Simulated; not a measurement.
# BaDy2CoO5, a composed functional: a self-consistent calculation at fixed positions

Program: an electronic-structure code (development build), plane waves with its own PAW datasets. The cell is strained, with displaced atoms. It was generated, and needn't be a real material.

## Input

Lengths are in Å, energies in eV and positions fractional. Keys for the starting density, mixing and convergence are left out.

```yaml
crystal:
  lattice:
    - [-0.00367, 5.669049, -0.142692]
    - [3.829597, -0.002377, 0.034535]
    - [1.860017, 2.97502, -5.845705]
  atoms:
    - { symbol: Ba, position: [0.988733, 0.014377, 0.00328] }
    - { symbol: Dy, position: [0.699113, 0.197865, 0.597246] }
    - { symbol: Dy, position: [0.287455, 0.808117, 0.419244] }
    - { symbol: Co, position: [0.50944, 0.48905, 0.991919] }
    - { symbol: O, position: [0.501129, 0.997222, 0.002412] }
    - { symbol: O, position: [0.119188, 0.358013, 0.303546] }
    - { symbol: O, position: [0.578821, 0.35187, 0.306477] }
    - { symbol: O, position: [0.905558, 0.630399, 0.686219] }
    - { symbol: O, position: [0.404796, 0.66688, 0.706203] }
kpoints:
  mp_grid: { grid: [4, 5, 3], shift: [0.5, 0.0, 0.0] }
magnetization:
  spin_polarized: false
scf:
  occupations: { method: gaussian, width: 0.0205 }
  lower_state_search: "off"
hamiltonian:
  pseudopotentials: { kind: paw }
  xc:
    exchange: { pbe: { weight: 1.0, kappa: 1.029, mu: 0.137 } }
    correlation: pbesol
basis:
  ecutwfc: 420
```

## Result

- Free energy: -34823.7589 eV per cell, -3869.3065 eV per atom (its zero depends on the PAW datasets)
- Energy extrapolated to zero smearing: -34823.7506 eV per cell
- Valence electrons: 97
- k-points at the start of the run: 30
- Spin: not polarised

Electrons near each atom are the smooth valence density's integral over a sphere (radii in Å: Ba 1.40, Dy 1.40, Co 1.39, O 0.95). The spheres may overlap, only waves up to 11 Å⁻¹ are summed, and the values aren't ionic charges.

| Atom | Electrons |
|---|---|
| Ba 1 | 7.36 |
| Dy 2 | 18.04 |
| Dy 3 | 18.16 |
| Co 4 | 16.91 |
| O 5 | 5.70 |
| O 6 | 5.60 |
| O 7 | 5.59 |
| O 8 | 5.66 |
| O 9 | 5.60 |

Long-wave Fourier components of the smooth valence density, as the integral over the cell of the density times exp(-iG·r), in electrons:

| h k l | d, Å | Re | Im |
|---|---|---|---|
| 0 0 1 | 5.785 | -8.47 | 2.04 |
| 1 0 1 | 5.190 | -24.4 | 1.21 |
| 1 0 0 | 4.990 | -23.8 | -0.16 |
| 0 1 0 | 3.655 | -6.33 | -1.39 |
| 0 1 1 | 3.616 | -8.82 | -2.24 |
| 1 0 2 | 3.264 | 8.34 | -1.58 |
| 1 -1 0 | 3.173 | -14.6 | -2.44 |
| 1 1 1 | 3.171 | -11.5 | 1.33 |
| 1 0 -1 | 3.117 | 6.26 | 3.05 |
| 0 0 2 | 2.893 | 17.0 | 0.03 |
| 1 -1 1 | 2.834 | 30.4 | -1.43 |
| 2 0 1 | 2.832 | 26.6 | 0.71 |
| 1 1 2 | 2.796 | 30.7 | 0.47 |
| 1 1 0 | 2.766 | 29.4 | 0.74 |

This state isn't known to be the ground state. Spin polarisation was switched off, and a magnetic state may lie much lower.
